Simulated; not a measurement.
# Bi2Ag2K4, PBE: a self-consistent calculation at fixed positions

Program: an electronic-structure code (development build), plane waves with its own PAW datasets. The cell matches entry 7209319 of the Crystallography Open Database, at 0.980 times its volume per atom.

## Input

Lengths are in Å, energies in eV and positions fractional. Keys for the starting density, mixing and convergence are left out.

```yaml
crystal:
  lattice:
    - [5.245044, 4.16226, 0.0]
    - [5.245044, -4.16226, 0.0]
    - [0.0, 0.0, -6.288092]
  atoms:
    - { symbol: Bi, position: [0.2302, 0.7698, 0.75] }
    - { symbol: Bi, position: [0.7698, 0.2302, 0.25] }
    - { symbol: Ag, position: [0.496, 0.496, 0.0] }
    - { symbol: Ag, position: [0.504, 0.504, 0.5] }
    - { symbol: K, position: [0.678, 0.976, 0.737] }
    - { symbol: K, position: [0.322, 0.024, 0.237] }
    - { symbol: K, position: [0.976, 0.678, 0.263] }
    - { symbol: K, position: [0.024, 0.322, 0.763] }
kpoints:
  mp_grid: { grid: [3, 3, 3], shift: [0.0, 0.0, 0.0] }
magnetization:
  spin_polarized: false
scf:
  occupations: { method: gaussian, width: 0.0444 }
  lower_state_search: "off"
hamiltonian:
  pseudopotentials: { kind: paw }
  xc: pbe
basis:
  ecutwfc: 420
```

## Result

- Free energy: -46127.9556 eV per cell, -5765.9944 eV per atom (its zero depends on the PAW datasets)
- Energy extrapolated to zero smearing: -46127.9556 eV per cell
- Valence electrons: 104
- k-points at the start of the run: 8
- Spin: not polarised

Electrons near each atom are the smooth valence density's integral over a sphere (radii in Å: Bi 1.40, Ag 1.40, K 1.40). The spheres may overlap, only waves up to 11 Å⁻¹ are summed, and the values aren't ionic charges.

| Atom | Electrons |
|---|---|
| Bi 1 | 12.98 |
| Bi 2 | 12.98 |
| Ag 3 | 18.05 |
| Ag 4 | 18.05 |
| K 5 | 7.84 |
| K 6 | 7.84 |
| K 7 | 7.84 |
| K 8 | 7.84 |

Long-wave Fourier components of the smooth valence density, as its integral over the cell times exp(-iG·r), in electrons:

| h k l | d, Å | Re | Im |
|---|---|---|---|
| 0 1 0 | 6.521 | -23.0 | 0.00 |
| 1 0 0 | 6.521 | -23.0 | 0.00 |
| 1 1 0 | 5.245 | 40.9 | 0.00 |
| 0 1 1 | 4.526 | -12.3 | -1.93 |
| 0 1 -1 | 4.526 | 12.3 | -1.93 |
| 1 0 1 | 4.526 | 12.3 | -1.93 |
| 1 0 -1 | 4.526 | -12.3 | -1.93 |
| 1 -1 0 | 4.162 | 2.15 | 0.00 |
| 1 1 1 | 4.028 | 0.00 | -0.18 |
| 1 1 -1 | 4.028 | 0.00 | -0.18 |
| 1 -1 1 | 3.471 | -17.0 | 0.00 |
| 1 -1 -1 | 3.471 | 17.0 | 0.00 |
| 0 2 0 | 3.260 | 13.7 | 0.00 |
| 2 0 0 | 3.260 | 13.7 | 0.00 |

This state isn't known to be the ground state.
